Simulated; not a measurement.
# O2NaTl, PBE: a self-consistent calculation at fixed positions

Program: an electronic-structure code (development build), plane waves with its own PAW datasets. The cell is a slab in vacuum. It was generated, and needn't be a real material.

## Input

Lengths are in Å, energies in eV and positions fractional. Keys for the starting density, mixing and convergence are left out.

```yaml
crystal:
  lattice:
    - [6.125987, 0.0, 0.0]
    - [-0.927437, 3.314713, 0.0]
    - [0.0, 0.0, 16.48998522]
  atoms:
    - { symbol: O, position: [0.684632, 0.572057, 0.56953407] }
    - { symbol: O, position: [0.235302, 0.951844, 0.46873169] }
    - { symbol: Na, position: [0.528344, 0.600879, 0.43046593] }
    - { symbol: Tl, position: [0.87622, 0.158504, 0.52096349] }
kpoints:
  mp_grid: { grid: [3, 5, 1], shift: [0.0, 0.0, 0.0] }
magnetization:
  spin_polarized: false
scf:
  occupations: { method: fermi_dirac }
hamiltonian:
  pseudopotentials: { kind: paw }
  xc: pbe
basis:
  ecutwfc: 420
```

## Result

- Free energy: -14060.7802 eV per cell, -3515.1951 eV per atom (its zero depends on the PAW datasets)
- Energy extrapolated to zero smearing: -14060.7448 eV per cell
- Valence electrons: 34
- k-points at the start of the run: 8
- Spin: not polarised

Electrons near each atom are the smooth valence density's integral over a sphere (radii in Å: O 0.95, Na 1.40, Tl 1.40). The spheres may overlap, only waves up to 11 Å⁻¹ are summed, and the values aren't ionic charges.

| Atom | Electrons |
|---|---|
| O 1 | 5.44 |
| O 2 | 5.32 |
| Na 3 | 8.24 |
| Tl 4 | 11.18 |

Long-wave Fourier components of the smooth valence density, as its integral over the cell times exp(-iG·r), in electrons:

| h k l | d, Å | Re | Im |
|---|---|---|---|
| 0 0 1 | 16.490 | -31.8 | -0.59 |
| 0 0 2 | 8.245 | 26.0 | 1.11 |
| 1 0 0 | 5.899 | -2.02 | 8.17 |
| 1 0 1 | 5.555 | -2.52 | -4.43 |
| 1 0 -1 | 5.555 | 5.00 | -10.5 |
| 0 0 3 | 5.497 | -17.9 | -1.45 |
| 1 0 2 | 4.798 | 7.67 | 0.05 |
| 1 0 -2 | 4.798 | -5.92 | 11.1 |
| 0 0 4 | 4.122 | 9.34 | 1.51 |
| 1 0 3 | 4.022 | -12.4 | 3.98 |
| 1 0 -3 | 4.022 | 4.88 | -9.99 |
| 1 0 4 | 3.379 | 15.7 | -6.79 |
| 1 0 -4 | 3.379 | -2.58 | 7.72 |
| 0 1 0 | 3.315 | -1.21 | 1.30 |

This state isn't known to be the ground state.
